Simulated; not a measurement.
# BrH3Al2, r2SCAN50: a self-consistent calculation at fixed positions

Program: an electronic-structure code (development build), plane waves with its own PAW datasets. The cell is a known structure type with other elements put in, then strained and with its atoms displaced. It was generated, and needn't be a real material.

## Input

Lengths are in Å, energies in eV and positions fractional. Keys for the starting density, mixing and convergence are left out.

```yaml
crystal:
  lattice:
    - [1.882422, 3.335437, 0.004572]
    - [-1.874762, 3.331015, 0.029052]
    - [-0.041512, 0.03292, 6.580006]
  atoms:
    - { symbol: Br, position: [0.020394, 0.982977, 0.476403] }
    - { symbol: H, position: [0.36747, 0.399094, 0.171404] }
    - { symbol: H, position: [0.62851, 0.693466, 0.849949] }
    - { symbol: H, position: [0.926281, 0.014726, 0.999959] }
    - { symbol: Al, position: [0.275859, 0.353624, 0.798146] }
    - { symbol: Al, position: [0.684931, 0.763519, 0.164954] }
kpoints:
  mp_grid: { grid: [3, 3, 2], shift: [0, 0, 0] }
magnetization:
  spin_polarized: false
scf:
  occupations: { method: fermi_dirac, width: 0.0163 }
hamiltonian:
  pseudopotentials: { kind: paw }
  xc: r2scan50
basis:
  ecutwfc: 500
```

## Result

The hybrid ran on the mesh above. Its free energy and density were then corrected to a 6×6×3 mesh, by adding the change that an r2SCAN run showed between the two meshes.

- Free energy: -3917.0149 eV per cell, -652.8358 eV per atom (its zero depends on the PAW datasets)
- Valence electrons: 16
- k-points at the start of the run: 10
- Spin: not polarised

Electrons near each atom are the smooth valence density's integral over a sphere (radii in Å: Br 1.40, H 0.66, Al 1.40). The spheres may overlap, only waves up to 11 Å⁻¹ are summed, and the values aren't ionic charges.

| Atom | Electrons |
|---|---|
| Br 1 | 6.11 |
| H 2 | 0.59 |
| H 3 | 0.60 |
| H 4 | 0.61 |
| Al 5 | 1.59 |
| Al 6 | 1.65 |

Long-wave Fourier components of the smooth valence density, as its integral over the cell times exp(-iG·r), in electrons:

| h k l | d, Å | Re | Im |
|---|---|---|---|
| 0 0 1 | 6.579 | -2.13 | -0.73 |
| 1 1 0 | 3.333 | 2.94 | 0.60 |
| 0 0 2 | 3.290 | 2.70 | 0.89 |
| 1 0 0 | 3.276 | 2.66 | -0.13 |
| 0 1 0 | 3.270 | 2.94 | 0.62 |
| 1 1 1 | 2.986 | -1.75 | -0.36 |
| 1 1 -1 | 2.961 | -3.32 | 1.07 |
| 0 1 1 | 2.947 | -2.74 | -0.42 |
| 1 0 -1 | 2.940 | -2.25 | 1.12 |
| 1 0 1 | 2.925 | -2.95 | 0.46 |
| 0 1 -1 | 2.909 | -1.97 | 0.24 |
| 1 1 2 | 2.353 | 2.98 | 0.20 |
| 0 1 2 | 2.338 | 1.53 | 0.80 |
| 1 1 -2 | 2.330 | 1.05 | -0.09 |

A later search on this cell and these settings reached a state 13 meV per atom lower, so the state above isn't the ground state.
